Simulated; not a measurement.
# CsFIn5S2, PBE: a self-consistent calculation at fixed positions

Program: an electronic-structure code (development build), plane waves with its own PAW datasets. The cell is a known structure type with other elements put in, at an estimated volume. It was generated, and needn't be a real material.

## Input

Lengths are in Å, energies in eV and positions fractional. Keys for the starting density, mixing and convergence are left out.

```yaml
crystal:
  lattice:
    - [4.395017, 0.0, 0.0]
    - [0.0, 4.395017, 0.0]
    - [0.0, 0.0, 11.454539]
  atoms:
    - { symbol: Cs, position: [0.5, 0.5, 0.5] }
    - { symbol: F, position: [0.5, 0.5, 0.0] }
    - { symbol: In, position: [0.0, 0.0, 0.0] }
    - { symbol: In, position: [0.0, 0.5, 0.19644] }
    - { symbol: In, position: [0.5, 0.0, 0.19644] }
    - { symbol: In, position: [0.0, 0.5, 0.80356] }
    - { symbol: In, position: [0.5, 0.0, 0.80356] }
    - { symbol: S, position: [0.0, 0.0, 0.31865] }
    - { symbol: S, position: [0.0, 0.0, 0.68135] }
kpoints:
  mp_grid: { grid: [4, 4, 2], shift: [0.5, 0.5, 0.0] }
magnetization:
  spin_polarized: false
scf:
  occupations: { method: fermi_dirac }
  lower_state_search: "off"
hamiltonian:
  pseudopotentials: { kind: paw }
  xc: pbe
basis:
  ecutwfc: 420
```

## Result

- Free energy: -36272.8502 eV per cell, -4030.3167 eV per atom (its zero depends on the PAW datasets)
- Energy extrapolated to zero smearing: -36272.8384 eV per cell
- Valence electrons: 93
- k-points at the start of the run: 6
- Spin: not polarised

Electrons near each atom are the smooth valence density's integral over a sphere (radii in Å: Cs 1.40, F 0.96, In 1.40, S 1.32). The spheres may overlap, only waves up to 11 Å⁻¹ are summed, and the values aren't ionic charges.

| Atom | Electrons |
|---|---|
| Cs 1 | 6.69 |
| F 2 | 6.62 |
| In 3 | 11.35 |
| In 4 | 11.51 |
| In 5 | 11.51 |
| In 6 | 11.51 |
| In 7 | 11.51 |
| S 8 | 5.42 |
| S 9 | 5.42 |

Long-wave Fourier components of the smooth valence density, as its integral over the cell times exp(-iG·r), in electrons:

| h k l | d, Å | Re | Im |
|---|---|---|---|
| 0 0 1 | 11.454 | 22.8 | 0.00 |
| 0 0 2 | 5.727 | -16.3 | 0.00 |
| 0 1 0 | 4.395 | 6.54 | 0.00 |
| 1 0 0 | 4.395 | 6.54 | 0.00 |
| 0 1 1 | 4.103 | 4.47 | 0.00 |
| 0 1 -1 | 4.103 | 4.47 | 0.00 |
| 1 0 1 | 4.103 | 4.47 | 0.00 |
| 1 0 -1 | 4.103 | 4.47 | 0.00 |
| 0 0 3 | 3.818 | -12.9 | 0.00 |
| 0 1 2 | 3.487 | -5.68 | 0.00 |
| 0 1 -2 | 3.487 | -5.68 | 0.00 |
| 1 0 2 | 3.487 | -5.68 | 0.00 |
| 1 0 -2 | 3.487 | -5.68 | 0.00 |
| 1 1 0 | 3.108 | -8.72 | 0.00 |

This state isn't known to be the ground state.
